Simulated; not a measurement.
# Eu2Nb2O6, PBE: a self-consistent calculation at fixed positions

Program: an electronic-structure code (development build), plane waves with its own PAW datasets. The cell matches entry 1561460 of the Crystallography Open Database, at 1.048 times its volume per atom.

## Input

Lengths are in Å, energies in eV and positions fractional. Keys for the starting density, mixing and convergence are left out.

```yaml
crystal:
  lattice:
    - [-2.8796794, 4.07099312, 2.88804926]
    - [2.8796794, -4.07099312, 2.88804926]
    - [2.8796794, 4.07099312, -2.88804926]
  atoms:
    - { symbol: Eu, position: [0.2483, 0.9983, 0.25] }
    - { symbol: Eu, position: [0.7517, 0.0017, 0.75] }
    - { symbol: Nb, position: [0.5, 0.5, 0.0] }
    - { symbol: Nb, position: [0.0, 0.5, 0.5] }
    - { symbol: O, position: [0.716, 0.466, 0.25] }
    - { symbol: O, position: [0.284, 0.534, 0.75] }
    - { symbol: O, position: [0.23, 0.5, 0.23] }
    - { symbol: O, position: [0.77, 0.0, 0.27] }
    - { symbol: O, position: [0.77, 0.5, 0.77] }
    - { symbol: O, position: [0.23, 0.0, 0.73] }
kpoints:
  mp_grid: { grid: [4, 5, 4], shift: [0.5, 0.0, 0.0] }
magnetization:
  spin_polarized: true
scf:
  occupations: { method: fermi_dirac }
hamiltonian:
  pseudopotentials: { kind: paw }
  xc: pbe
total_charge: -1
basis:
  ecutwfc: 420
```

## Result

- Free energy: -30040.3331 eV per cell, -3004.0333 eV per atom (its zero depends on the PAW datasets)
- Energy extrapolated to zero smearing: -30040.2755 eV per cell
- Valence electrons: 97
- k-points at the start of the run: 40
- Spin: collinear
- Total spin moment of the cell: about 13.8 μB

Electrons near each atom are the smooth valence density's integral over a sphere (radii in Å: Eu 1.40, Nb 1.40, O 0.95). The spheres may overlap, only waves up to 11 Å⁻¹ are summed, and the values aren't ionic charges. The spin moments are the program's own, from other spheres that don't overlap.

| Atom | Electrons | Spin moment, μB |
|---|---|---|
| Eu 1 | 14.85 | 6.79 |
| Eu 2 | 14.85 | 6.79 |
| Nb 3 | 12.04 | -0.03 |
| Nb 4 | 12.04 | -0.03 |
| O 5 | 5.75 | -0.01 |
| O 6 | 5.75 | -0.01 |
| O 7 | 5.75 | -0.01 |
| O 8 | 5.75 | -0.02 |
| O 9 | 5.75 | -0.01 |
| O 10 | 5.75 | -0.02 |

Long-wave Fourier components of the smooth valence density, as its integral over the cell times exp(-iG·r), in electrons:

| h k l | d, Å | Re | Im |
|---|---|---|---|
| 0 1 -1 | 4.711 | -0.70 | 0.00 |
| 1 0 0 | 4.711 | 0.70 | 0.00 |
| 0 1 0 | 4.078 | -3.58 | 0.00 |
| 1 0 -1 | 4.078 | -3.60 | 0.00 |
| 1 -1 1 | 4.071 | 3.15 | 0.00 |
| 1 1 -1 | 2.888 | 22.3 | 0.00 |
| 0 1 -2 | 2.881 | -23.3 | 0.00 |
| 1 0 1 | 2.881 | -23.3 | 0.00 |
| 1 -2 1 | 2.881 | -23.3 | 0.00 |
| 2 -1 0 | 2.881 | -23.3 | 0.00 |
| 1 -1 -1 | 2.880 | 23.0 | 0.00 |
| 0 2 -1 | 2.461 | -3.55 | 0.00 |
| 1 1 0 | 2.461 | 3.55 | 0.00 |
| 1 1 -2 | 2.461 | -3.55 | 0.00 |

This state isn't known to be the ground state.
